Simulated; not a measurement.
# Pt12Mg12Nd12, a composed functional: a self-consistent calculation at fixed positions

Program: an electronic-structure code (development build), plane waves with its own PAW datasets. The cell is a slab in vacuum. It was generated, and needn't be a real material.

## Input

Lengths are in Å, energies in eV and positions fractional. Keys for the starting density, mixing and convergence are left out.

```yaml
crystal:
  lattice:
    - [4.195779, 0.0, 0.0]
    - [-0.116023, 7.470355, 0.0]
    - [0.0, 0.0, 34.571524]
  atoms:
    - { symbol: Pt, position: [0.530164, 0.918422, 0.144967] }
    - { symbol: Pt, position: [0.535688, 0.400145, 0.331246] }
    - { symbol: Pt, position: [0.576269, 0.866973, 0.514596] }
    - { symbol: Pt, position: [0.598995, 0.338002, 0.701098] }
    - { symbol: Pt, position: [0.516842, 0.43387, 0.084468] }
    - { symbol: Pt, position: [0.543349, 0.898152, 0.268319] }
    - { symbol: Pt, position: [0.583123, 0.372265, 0.454097] }
    - { symbol: Pt, position: [0.603374, 0.846467, 0.638275] }
    - { symbol: Mg, position: [0.515741, 0.188631, 0.021455] }
    - { symbol: Mg, position: [0.535524, 0.663687, 0.207892] }
    - { symbol: Mg, position: [0.537334, 0.121426, 0.390311] }
    - { symbol: Mg, position: [0.570856, 0.592953, 0.574902] }
    - { symbol: Mg, position: [0.512291, 0.297648, 0.161975] }
    - { symbol: Mg, position: [0.566609, 0.760108, 0.346918] }
    - { symbol: Mg, position: [0.585216, 0.236007, 0.53266] }
    - { symbol: Mg, position: [0.607645, 0.71066, 0.716943] }
    - { symbol: Mg, position: [0.516175, 0.815651, 0.067709] }
    - { symbol: Mg, position: [0.54385, 0.28841, 0.251665] }
    - { symbol: Mg, position: [0.565593, 0.759628, 0.435957] }
    - { symbol: Mg, position: [0.59376, 0.235479, 0.621546] }
    - { symbol: Pt, position: [0.988532, 0.93942, 0.022067] }
    - { symbol: Pt, position: [0.03404, 0.409568, 0.206315] }
    - { symbol: Pt, position: [0.056733, 0.889402, 0.392148] }
    - { symbol: Pt, position: [0.091383, 0.35977, 0.577338] }
    - { symbol: Nd, position: [0.013349, 0.522432, 0.021325] }
    - { symbol: Nd, position: [0.028635, 0.994709, 0.206279] }
    - { symbol: Nd, position: [0.066602, 0.47302, 0.390127] }
    - { symbol: Nd, position: [0.083983, 0.947256, 0.576426] }
    - { symbol: Nd, position: [0.021732, 0.128901, 0.097749] }
    - { symbol: Nd, position: [0.052904, 0.606989, 0.282737] }
    - { symbol: Nd, position: [0.075939, 0.080177, 0.469236] }
    - { symbol: Nd, position: [0.095798, 0.563521, 0.651935] }
    - { symbol: Nd, position: [0.025614, 0.626795, 0.131956] }
    - { symbol: Nd, position: [0.044257, 0.099266, 0.31653] }
    - { symbol: Nd, position: [0.073759, 0.566476, 0.499937] }
    - { symbol: Nd, position: [0.103584, 0.050887, 0.684861] }
kpoints:
  mp_grid: { grid: [4, 3, 1], shift: [0.0, 0.5, 0.0] }
magnetization:
  spin_polarized: false
scf:
  occupations: { method: fermi_dirac }
  lower_state_search: "off"
hamiltonian:
  pseudopotentials: { kind: paw }
  xc: { exchange: { b88: 0.54, slater: 0.46 }, correlation: pbesol }
basis:
  ecutwfc: 420
```

## Result

- Free energy: -258495.5712 eV per cell, -7180.4325 eV per atom (its zero depends on the PAW datasets)
- Energy extrapolated to zero smearing: -258491.8070 eV per cell
- Valence electrons: 504
- k-points at the start of the run: 7
- Spin: not polarised

Electrons near each atom are the smooth valence density's integral over a sphere (radii in Å: Pt 1.40, Mg 1.40, Nd 1.40). The spheres may overlap, only waves up to 11 Å⁻¹ are summed, and the values aren't ionic charges.

| Atom | Electrons |
|---|---|
| Pt 1 | 16.99 |
| Pt 2 | 17.00 |
| Pt 3 | 16.97 |
| Pt 4 | 16.85 |
| Pt 5 | 16.95 |
| Pt 6 | 16.98 |
| Pt 7 | 16.96 |
| Pt 8 | 16.97 |
| Mg 9 | 8.97 |
| Mg 10 | 9.11 |
| Mg 11 | 9.11 |
| Mg 12 | 9.11 |
| Mg 13 | 9.11 |
| Mg 14 | 9.12 |
| Mg 15 | 9.12 |
| Mg 16 | 8.85 |
| Mg 17 | 9.07 |
| Mg 18 | 9.07 |
| Mg 19 | 9.08 |
| Mg 20 | 9.08 |
| Pt 21 | 16.88 |
| Pt 22 | 17.02 |
| Pt 23 | 17.03 |
| Pt 24 | 17.04 |
| Nd 25 | 11.50 |
| Nd 26 | 11.55 |
| Nd 27 | 11.55 |
| Nd 28 | 11.53 |
| Nd 29 | 11.53 |
| Nd 30 | 11.55 |
| Nd 31 | 11.54 |
| Nd 32 | 11.53 |
| Nd 33 | 11.55 |
| Nd 34 | 11.53 |
| Nd 35 | 11.54 |
| Nd 36 | 11.50 |

Long-wave Fourier components of the smooth valence density, as the integral over the cell of the density times exp(-iG·r), in electrons:

| h k l | d, Å | Re | Im |
|---|---|---|---|
| 0 0 1 | 34.572 | -102 | -122 |
| 0 0 2 | 17.286 | 19.1 | -106 |
| 0 0 3 | 11.524 | 39.3 | -22.4 |
| 0 0 4 | 8.643 | -7.38 | -2.97 |
| 0 1 0 | 7.470 | -0.10 | -1.50 |
| 0 1 1 | 7.302 | 8.43 | -1.59 |
| 0 1 -1 | 7.302 | 0.57 | 3.33 |
| 0 0 5 | 6.914 | -5.96 | -30.2 |
| 0 1 2 | 6.857 | 6.16 | 2.67 |
| 0 1 -2 | 6.857 | 13.0 | -3.94 |
| 0 1 3 | 6.269 | 5.10 | -0.64 |
| 0 1 -3 | 6.269 | 4.85 | 2.62 |
| 0 0 6 | 5.762 | 17.7 | -37.5 |
| 0 1 4 | 5.652 | 0.66 | -3.10 |

This state isn't known to be the ground state. Spin polarisation was switched off, and a magnetic state may lie much lower.
